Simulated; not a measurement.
# Si2Ru2Eu, r2SCAN: a self-consistent calculation at fixed positions

Program: an electronic-structure code (development build), plane waves with its own PAW datasets. The cell is a known structure type with other elements put in, at an estimated volume. It was generated, and needn't be a real material.

## Input

Lengths are in Å, energies in eV and positions fractional. Keys for the starting density, mixing and convergence are left out.

```yaml
crystal:
  lattice:
    - [0.0, 4.3719868, 0.0]
    - [4.3719868, 0.0, 0.0]
    - [2.1859934, 2.1859934, -5.04480344]
  atoms:
    - { symbol: Si, position: [0.378, 0.378, 0.244] }
    - { symbol: Si, position: [0.622, 0.622, 0.756] }
    - { symbol: Ru, position: [0.75, 0.25, 0.5] }
    - { symbol: Ru, position: [0.25, 0.75, 0.5] }
    - { symbol: Eu, position: [0.0, 0.0, 0.0] }
kpoints:
  mp_grid: { grid: [5, 5, 4], shift: [0.0, 0.0, 0.0] }
magnetization:
  spin_polarized: true
scf:
  occupations: { method: fermi_dirac }
hamiltonian:
  pseudopotentials: { kind: paw }
  xc: r2scan
basis:
  ecutwfc: 500
```

## Result

- Free energy: -21842.9321 eV per cell, -4368.5864 eV per atom (its zero depends on the PAW datasets)
- Energy extrapolated to zero smearing: -21842.8451 eV per cell
- Valence electrons: 57
- k-points at the start of the run: 33
- Spin: collinear
- Total spin moment of the cell: about 7.0 μB

Electrons near each atom are the smooth valence density's integral over a sphere (radii in Å: Si 1.40, Ru 1.40, Eu 1.40). The spheres may overlap, only waves up to 11 Å⁻¹ are summed, and the values aren't ionic charges. The spin moments are the program's own, from other spheres that don't overlap.

| Atom | Electrons | Spin moment, μB |
|---|---|---|
| Si 1 | 3.53 | 0.00 |
| Si 2 | 3.53 | 0.00 |
| Ru 3 | 15.10 | -0.01 |
| Ru 4 | 15.10 | -0.01 |
| Eu 5 | 14.73 | 6.73 |

Long-wave Fourier components of the smooth valence density, as its integral over the cell times exp(-iG·r), in electrons:

| h k l | d, Å | Re | Im |
|---|---|---|---|
| 0 0 1 | 5.045 | -13.0 | 0.00 |
| 0 1 0 | 4.012 | 9.13 | 0.00 |
| 0 1 1 | 4.012 | 9.13 | 0.00 |
| 1 0 0 | 4.012 | 9.13 | 0.00 |
| 1 0 1 | 4.012 | 9.13 | 0.00 |
| 1 1 1 | 3.091 | -7.61 | 0.00 |
| 1 -1 0 | 3.091 | -7.61 | 0.00 |
| 0 1 2 | 2.666 | 9.61 | 0.00 |
| 0 1 -1 | 2.666 | 9.61 | 0.00 |
| 1 0 2 | 2.666 | 9.61 | 0.00 |
| 1 0 -1 | 2.666 | 9.61 | 0.00 |
| 1 1 0 | 2.636 | 25.5 | 0.00 |
| 1 1 2 | 2.636 | 25.5 | 0.00 |
| 1 -1 1 | 2.636 | 25.5 | 0.00 |

This state isn't known to be the ground state.
